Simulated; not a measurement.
# Bi2O4HoBr, r2SCAN +U: a self-consistent calculation at fixed positions

Program: an electronic-structure code (development build), plane waves with its own PAW datasets. The cell matches entry 1526523 of the Crystallography Open Database, at 0.985 times its volume per atom.

## Input

Lengths are in Å, energies in eV and positions fractional. Keys for the starting density, mixing and convergence are left out.

```yaml
crystal:
  lattice:
    - [3.846951, 0.0, 0.0]
    - [0.0, 3.846951, 0.0]
    - [0.0, 0.0, 9.098347]
  atoms:
    - { symbol: Bi, position: [0.5, 0.5, 0.7284] }
    - { symbol: Bi, position: [0.5, 0.5, 0.2716] }
    - { symbol: O, position: [0.5, 0.0, 0.847] }
    - { symbol: O, position: [0.0, 0.5, 0.847] }
    - { symbol: O, position: [0.5, 0.0, 0.153] }
    - { symbol: O, position: [0.0, 0.5, 0.153] }
    - { symbol: Ho, position: [0.0, 0.0, 0.0] }
    - { symbol: Br, position: [0.0, 0.0, 0.5] }
kpoints:
  mp_grid: { grid: [5, 5, 2], shift: [0.0, 0.0, 0.0] }
magnetization:
  spin_polarized: false
scf:
  occupations: { method: fermi_dirac, width: 0.0301 }
hamiltonian:
  pseudopotentials: { kind: paw }
  xc: r2scan
  hubbard:
    projectors: all-electron-ortho-atomic
    sites: [{ species: Ho, l: f, u_eff: 5.87 }]
total_charge: -2
basis:
  ecutwfc: 500
```

## Result

- Free energy: -41196.2651 eV per cell, -5149.5331 eV per atom (its zero depends on the PAW datasets)
- Energy extrapolated to zero smearing: -41196.2487 eV per cell
- Valence electrons: 84
- k-points at the start of the run: 26 (the crystal's symmetry wasn't imposed)
- Spin: not polarised

Electrons near each atom are the smooth valence density's integral over a sphere (radii in Å: Bi 1.40, O 0.95, Ho 1.40, Br 1.40). The spheres may overlap, only waves up to 11 Å⁻¹ are summed, and the values aren't ionic charges.

| Atom | Electrons |
|---|---|
| Bi 1 | 13.03 |
| Bi 2 | 13.03 |
| O 3 | 5.80 |
| O 4 | 5.80 |
| O 5 | 5.80 |
| O 6 | 5.80 |
| Ho 7 | 19.13 |
| Br 8 | 6.25 |

Eigenvalues of the Hubbard occupation matrices (for one spin):

- Ho 7 4f: 0.01 0.23 1.00 1.00 1.00 1.00 1.00

Long-wave Fourier components of the smooth valence density, as its integral over the cell times exp(-iG·r), in electrons:

| h k l | d, Å | Re | Im |
|---|---|---|---|
| 0 0 1 | 9.098 | 23.0 | 0.00 |
| 0 0 2 | 4.549 | -6.65 | 0.00 |
| 0 1 0 | 3.847 | 0.17 | 0.00 |
| 1 0 0 | 3.847 | 0.16 | 0.00 |
| 0 1 1 | 3.543 | 13.9 | 0.00 |
| 0 1 -1 | 3.543 | 13.9 | 0.00 |
| 1 0 1 | 3.543 | 13.9 | 0.00 |
| 1 0 -1 | 3.543 | 13.9 | 0.00 |
| 0 0 3 | 3.033 | -0.64 | 0.00 |
| 0 1 2 | 2.938 | 31.0 | 0.00 |
| 0 1 -2 | 2.938 | 31.0 | 0.00 |
| 1 0 2 | 2.938 | 31.0 | 0.00 |
| 1 0 -2 | 2.938 | 31.0 | 0.00 |
| 1 1 0 | 2.720 | 12.2 | 0.00 |

This state isn't known to be the ground state.
